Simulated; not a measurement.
# Mo2Al2B2, PBEsol: a self-consistent calculation at fixed positions

Program: an electronic-structure code (development build), plane waves with its own PAW datasets. The cell is strained, with displaced atoms. It was generated, and needn't be a real material.

## Input

Lengths are in Å, energies in eV and positions fractional. Keys for the starting density, mixing and convergence are left out.

```yaml
crystal:
  lattice:
    - [3.154371, -0.049815, -0.036938]
    - [1.685592, -6.627624, -0.011861]
    - [0.035725, 0.002937, -3.014308]
  atoms:
    - { symbol: Mo, position: [0.410388, 0.187266, 0.711504] }
    - { symbol: Mo, position: [0.58348, 0.841965, 0.205751] }
    - { symbol: Al, position: [0.241691, 0.620937, 0.772405] }
    - { symbol: Al, position: [0.798134, 0.428355, 0.106221] }
    - { symbol: B, position: [0.880852, 0.087988, 0.222773] }
    - { symbol: B, position: [0.985988, 0.954189, 0.694984] }
kpoints:
  mp_grid: { grid: [6, 3, 6], shift: [0.5, 0.5, 0.0] }
magnetization:
  spin_polarized: false
scf:
  occupations: { method: fermi_dirac }
  lower_state_search: "off"
hamiltonian:
  pseudopotentials: { kind: paw }
  xc: pbesol
basis:
  ecutwfc: 420
```

## Result

- Free energy: -11149.8232 eV per cell, -1858.3039 eV per atom (its zero depends on the PAW datasets)
- Energy extrapolated to zero smearing: -11149.8043 eV per cell
- Valence electrons: 40
- k-points at the start of the run: 54
- Spin: not polarised

Electrons near each atom are the smooth valence density's integral over a sphere (radii in Å: Mo 1.40, Al 1.40, B 1.15). The spheres may overlap, only waves up to 11 Å⁻¹ are summed, and the values aren't ionic charges.

| Atom | Electrons |
|---|---|
| Mo 1 | 13.48 |
| Mo 2 | 13.41 |
| Al 3 | 2.99 |
| Al 4 | 2.89 |
| B 5 | 3.72 |
| B 6 | 3.69 |

Long-wave Fourier components of the smooth valence density, as the integral over the cell of the density times exp(-iG·r), in electrons:

| h k l | d, Å | Re | Im |
|---|---|---|---|
| 0 1 0 | 6.600 | 12.4 | -1.10 |
| 0 2 0 | 3.300 | -6.86 | 1.00 |
| 1 1 0 | 3.089 | -10.4 | 1.76 |
| 1 0 0 | 3.044 | -10.9 | 0.90 |
| 0 0 1 | 3.014 | 0.65 | 0.25 |
| 0 1 -1 | 2.744 | -10.9 | 3.95 |
| 0 1 1 | 2.739 | 10.5 | 1.80 |
| 1 2 0 | 2.603 | 2.31 | 0.42 |
| 1 -1 0 | 2.524 | 1.75 | 0.92 |
| 0 2 -1 | 2.228 | -6.92 | 3.18 |
| 0 2 1 | 2.223 | 7.14 | 0.66 |
| 0 3 0 | 2.200 | -9.26 | 2.55 |
| 1 1 1 | 2.182 | -5.47 | -1.13 |
| 1 0 1 | 2.167 | 4.98 | 1.57 |

This state isn't known to be the ground state.
